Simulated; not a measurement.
# O6PtMoSr2, r2SCAN: a self-consistent calculation at fixed positions

Program: an electronic-structure code (development build), plane waves with its own PAW datasets. The cell is a known structure type with other elements put in, then strained and with its atoms displaced. It was generated, and needn't be a real material.

## Input

Lengths are in Å, energies in eV and positions fractional. Keys for the starting density, mixing and convergence are left out.

```yaml
crystal:
  lattice:
    - [-0.014836, 5.744211, 0.017726]
    - [5.733837, -0.014836, 0.019399]
    - [2.8457, 2.852077, -3.976513]
  atoms:
    - { symbol: O, position: [0.228442, 0.214031, 0.560563] }
    - { symbol: O, position: [0.750406, 0.79443, 0.476476] }
    - { symbol: Pt, position: [0.493337, 0.484613, 0.962225] }
    - { symbol: Mo, position: [0.035121, 0.021008, 0.973269] }
    - { symbol: Sr, position: [0.736072, 0.280849, 0.454987] }
    - { symbol: Sr, position: [0.276887, 0.772908, 0.437656] }
    - { symbol: O, position: [0.215955, 0.299026, 0.045812] }
    - { symbol: O, position: [0.242718, 0.795403, 0.94383] }
    - { symbol: O, position: [0.778584, 0.746347, 0.002241] }
    - { symbol: O, position: [0.727513, 0.230047, 0.055456] }
kpoints:
  mp_grid: { grid: [4, 4, 5], shift: [0.0, 0.0, 0.0] }
magnetization:
  spin_polarized: false
scf:
  occupations: { method: fermi_dirac }
  lower_state_search: "off"
hamiltonian:
  pseudopotentials: { kind: paw }
  xc: r2scan
basis:
  ecutwfc: 500
```

## Result

- Free energy: -28026.4494 eV per cell, -2802.6449 eV per atom (its zero depends on the PAW datasets)
- Energy extrapolated to zero smearing: -28026.3813 eV per cell
- Valence electrons: 88
- k-points at the start of the run: 42
- Spin: not polarised

Electrons near each atom are the smooth valence density's integral over a sphere (radii in Å: O 0.95, Pt 1.40, Mo 1.40, Sr 1.40). The spheres may overlap, only waves up to 11 Å⁻¹ are summed, and the values aren't ionic charges.

| Atom | Electrons |
|---|---|
| O 1 | 5.95 |
| O 2 | 5.75 |
| Pt 3 | 18.04 |
| Mo 4 | 14.16 |
| Sr 5 | 8.08 |
| Sr 6 | 7.98 |
| O 7 | 6.09 |
| O 8 | 5.83 |
| O 9 | 5.68 |
| O 10 | 5.72 |

Long-wave Fourier components of the smooth valence density, as its integral over the cell times exp(-iG·r), in electrons:

| h k l | d, Å | Re | Im |
|---|---|---|---|
| 1 0 0 | 4.678 | -3.48 | -2.47 |
| 0 1 0 | 4.674 | -1.01 | -2.58 |
| 1 0 1 | 4.650 | 3.69 | -4.00 |
| 0 1 1 | 4.643 | -6.51 | -3.01 |
| 1 -1 0 | 4.069 | 20.4 | -2.45 |
| 1 1 1 | 4.048 | 20.3 | 3.70 |
| 0 0 1 | 3.995 | 20.7 | 0.21 |
| 2 0 1 | 2.872 | 17.0 | 3.04 |
| 0 2 1 | 2.867 | 17.7 | 6.87 |
| 1 1 0 | 2.857 | 17.0 | -1.99 |
| 1 -1 1 | 2.851 | 18.1 | 5.23 |
| 1 -1 -1 | 2.850 | 15.3 | -7.47 |
| 1 1 2 | 2.830 | 14.9 | 14.9 |
| 2 -1 0 | 2.451 | 1.24 | -1.29 |

This state isn't known to be the ground state.
